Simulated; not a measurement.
# Sr2Cu3Cl2O4, PBE +U: a self-consistent calculation at fixed positions

Program: an electronic-structure code (development build), plane waves with its own PAW datasets. The cell is strained, with displaced atoms. It was generated, and needn't be a real material.

## Input

Lengths are in Å, energies in eV and positions fractional. Keys for the starting density, mixing and convergence are left out.

```yaml
crystal:
  lattice:
    - [0.100343, 5.195892, -0.0213]
    - [5.812968, 0.100343, -0.135232]
    - [3.112524, 2.672667, -6.285525]
  atoms:
    - { symbol: Sr, position: [0.377229, 0.352946, 0.294606] }
    - { symbol: Sr, position: [0.686801, 0.631301, 0.721259] }
    - { symbol: Cu, position: [0.537481, 0.014297, 0.97998] }
    - { symbol: Cu, position: [0.979877, 0.508335, 0.016308] }
    - { symbol: Cu, position: [0.031001, 0.047447, 0.954522] }
    - { symbol: Cl, position: [0.765863, 0.263843, 0.48036] }
    - { symbol: Cl, position: [0.227374, 0.749421, 0.505722] }
    - { symbol: O, position: [0.227873, 0.245734, 0.030847] }
    - { symbol: O, position: [0.282956, 0.765095, 0.009661] }
    - { symbol: O, position: [0.743244, 0.777847, 0.990068] }
    - { symbol: O, position: [0.723686, 0.23655, 0.016969] }
kpoints:
  mp_grid: { grid: [4, 4, 3], shift: [0.0, 0.5, 0.0] }
magnetization:
  spin_polarized: true
scf:
  occupations: { method: fermi_dirac }
hamiltonian:
  pseudopotentials: { kind: paw }
  xc: pbe
  hubbard:
    projectors: all-electron-ortho-atomic
    sites: [{ species: Cu, l: d, u_eff: 3.8 }]
basis:
  ecutwfc: 420
```

## Result

- Free energy: -31395.0438 eV per cell, -2854.0949 eV per atom (its zero depends on the PAW datasets)
- Energy extrapolated to zero smearing: -31395.0230 eV per cell
- Valence electrons: 115
- k-points at the start of the run: 24
- Spin: collinear
- Total spin moment of the cell: about 1.0 μB

Electrons near each atom are the smooth valence density's integral over a sphere (radii in Å: Sr 1.40, Cu 1.40, Cl 1.28, O 0.95). The spheres may overlap, only waves up to 11 Å⁻¹ are summed, and the values aren't ionic charges. The spin moments are the program's own, from other spheres that don't overlap.

| Atom | Electrons | Spin moment, μB |
|---|---|---|
| Sr 1 | 8.05 | 0.01 |
| Sr 2 | 8.10 | 0.00 |
| Cu 3 | 19.89 | 0.39 |
| Cu 4 | 18.78 | -0.30 |
| Cu 5 | 18.87 | 0.53 |
| Cl 6 | 6.26 | 0.00 |
| Cl 7 | 6.27 | 0.00 |
| O 8 | 5.61 | 0.09 |
| O 9 | 5.60 | 0.07 |
| O 10 | 5.76 | 0.07 |
| O 11 | 5.71 | 0.07 |

Long-wave Fourier components of the smooth valence density, as the integral over the cell of the density times exp(-iG·r), in electrons:

| h k l | d, Å | Re | Im |
|---|---|---|---|
| 0 0 1 | 6.202 | 59.0 | 3.28 |
| 0 1 1 | 5.357 | 8.42 | 2.98 |
| 0 1 0 | 5.163 | 8.47 | -6.12 |
| 1 0 1 | 4.802 | 4.63 | 6.19 |
| 1 0 0 | 4.779 | 9.01 | 4.44 |
| 1 1 1 | 3.942 | -14.1 | -2.94 |
| 1 -1 0 | 3.803 | -13.5 | -0.62 |
| 0 1 2 | 3.447 | 24.7 | 10.2 |
| 1 1 2 | 3.385 | -8.92 | 4.63 |
| 0 1 -1 | 3.294 | 25.5 | -11.3 |
| 1 -1 -1 | 3.281 | -9.62 | -0.50 |
| 1 1 0 | 3.271 | -11.0 | -3.48 |
| 1 0 2 | 3.245 | 18.8 | 1.74 |
| 1 0 -1 | 3.224 | 21.2 | 0.57 |

This state isn't known to be the ground state.
